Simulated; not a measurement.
# S2Rb, PBE: a self-consistent calculation at fixed positions

Program: an electronic-structure code (development build), plane waves with its own PAW datasets. The cell is a crystal's, with a point defect. It was generated, and needn't be a real material.

## Input

Lengths are in Å, energies in eV and positions fractional. Keys for the starting density, mixing and convergence are left out.

```yaml
crystal:
  lattice:
    - [2.046763, 3.32256, 0.057186]
    - [-2.121922, 3.365953, 0.034439]
    - [-2.05436, 1.235304, 7.45262]
  atoms:
    - { symbol: S, position: [0.204488, 0.55654, 0.687391] }
    - { symbol: S, position: [0.75831, 0.452197, 0.290818] }
    - { symbol: Rb, position: [0.005624, 0.002731, 0.993399] }
kpoints:
  mp_grid: { grid: [5, 5, 3], shift: [0.5, 0.5, 0.5] }
magnetization:
  spin_polarized: false
scf:
  occupations: { method: fermi_dirac }
  lower_state_search: "off"
hamiltonian:
  pseudopotentials: { kind: paw }
  xc: pbe
basis:
  ecutwfc: 420
```

## Result

- Free energy: -5068.9933 eV per cell, -1689.6644 eV per atom (its zero depends on the PAW datasets)
- Energy extrapolated to zero smearing: -5068.8450 eV per cell
- Valence electrons: 21
- k-points at the start of the run: 38
- Spin: not polarised

Electrons near each atom are the smooth valence density's integral over a sphere (radii in Å: S 1.32, Rb 1.40). The spheres may overlap, only waves up to 11 Å⁻¹ are summed, and the values aren't ionic charges.

| Atom | Electrons |
|---|---|
| S 1 | 4.84 |
| S 2 | 4.85 |
| Rb 3 | 7.50 |

Long-wave Fourier components of the smooth valence density, as its integral over the cell times exp(-iG·r), in electrons:

| h k l | d, Å | Re | Im |
|---|---|---|---|
| 0 0 1 | 7.446 | 4.20 | 0.08 |
| 0 0 2 | 3.723 | -0.28 | -0.32 |
| 0 1 1 | 3.530 | 4.96 | 0.13 |
| 1 0 0 | 3.473 | 5.98 | -0.05 |
| 0 1 0 | 3.398 | -1.00 | 0.08 |
| 1 0 -1 | 3.319 | -1.17 | -0.65 |
| 1 1 0 | 3.293 | 5.56 | -0.17 |
| 1 1 1 | 3.227 | -1.01 | -0.94 |
| 0 1 2 | 3.015 | 9.02 | 0.81 |
| 1 0 1 | 3.000 | 8.61 | 0.86 |
| 1 1 -1 | 2.834 | 7.95 | -0.28 |
| 0 1 -1 | 2.784 | 6.27 | -0.47 |
| 1 0 -2 | 2.725 | 5.43 | -0.47 |
| 1 1 2 | 2.712 | 5.43 | 0.53 |

This state isn't known to be the ground state.
